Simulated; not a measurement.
# CdN3O6Cs, r2SCAN with spin-orbit coupling: a self-consistent calculation at fixed positions

Program: an electronic-structure code (development build), plane waves with its own PAW datasets. The cell is a known structure type with other elements put in, at an estimated volume. It was generated, and needn't be a real material.

## Input

Lengths are in Å, energies in eV and positions fractional. Keys for the starting density, mixing and convergence are left out.

```yaml
crystal:
  lattice:
    - [3.803255, 2.195808, 3.069424]
    - [-3.803255, 2.195808, 3.069424]
    - [0.0, -4.391625, 3.069424]
  atoms:
    - { symbol: Cd, position: [0.0123, 0.0122, 0.0123] }
    - { symbol: "N", position: [0.0294, 0.0757, 0.4633] }
    - { symbol: "N", position: [0.4633, 0.0294, 0.0757] }
    - { symbol: "N", position: [0.0757, 0.4633, 0.0294] }
    - { symbol: O, position: [0.8367, 0.0636, 0.5892] }
    - { symbol: O, position: [0.5892, 0.8367, 0.0636] }
    - { symbol: O, position: [0.0636, 0.5892, 0.8367] }
    - { symbol: O, position: [0.2325, 0.0682, 0.577] }
    - { symbol: O, position: [0.577, 0.2325, 0.0682] }
    - { symbol: O, position: [0.0682, 0.577, 0.2325] }
    - { symbol: Cs, position: [0.5476, 0.5475, 0.5476] }
kpoints:
  mp_grid: { grid: [4, 4, 4], shift: [0.0, 0.0, 0.0] }
magnetization:
  noncollinear: true
  spin_orbit: true
scf:
  occupations: { method: fermi_dirac }
hamiltonian:
  pseudopotentials: { kind: paw_fr }
  xc: r2scan
basis:
  ecutwfc: 500
```

## Result

- Free energy: -18491.0529 eV per cell, -1681.0048 eV per atom (its zero depends on the PAW datasets)
- Energy extrapolated to zero smearing: -18491.0529 eV per cell
- Valence electrons: 80
- k-points at the start of the run: 36
- Spin: spinor wavefunctions, with every site's spin moment under 0.01 μB

Electrons near each atom are the smooth valence density's integral over a sphere (radii in Å: Cd 1.40, N 1.02, O 0.95, Cs 1.40). The spheres may overlap, only waves up to 11 Å⁻¹ are summed, and the values aren't ionic charges.

| Atom | Electrons |
|---|---|
| Cd 1 | 18.54 |
| N 2 | 6.10 |
| N 3 | 6.10 |
| N 4 | 6.10 |
| O 5 | 6.00 |
| O 6 | 6.00 |
| O 7 | 6.00 |
| O 8 | 5.98 |
| O 9 | 5.98 |
| O 10 | 5.98 |
| Cs 11 | 6.71 |

Long-wave Fourier components of the smooth valence density, as its integral over the cell times exp(-iG·r), in electrons:

| h k l | d, Å | Re | Im |
|---|---|---|---|
| 0 0 1 | 5.358 | 19.1 | -2.99 |
| 0 1 0 | 5.358 | 19.1 | -2.99 |
| 1 0 0 | 5.358 | 19.1 | -2.99 |
| 0 1 -1 | 3.803 | 7.96 | 2.39 |
| 1 0 -1 | 3.803 | 7.96 | -2.38 |
| 1 -1 0 | 3.803 | 7.96 | 2.36 |
| 0 1 1 | 3.774 | 8.41 | 2.07 |
| 1 0 1 | 3.774 | 8.40 | 2.06 |
| 1 1 0 | 3.774 | 8.41 | 2.07 |
| 1 -1 1 | 3.101 | -4.53 | 3.89 |
| 1 -1 -1 | 3.101 | -4.53 | -3.91 |
| 1 1 -1 | 3.101 | -4.53 | 3.91 |
| 1 1 1 | 3.069 | -0.94 | 11.3 |
| 0 0 2 | 2.679 | 24.4 | -15.4 |

This state isn't known to be the ground state.
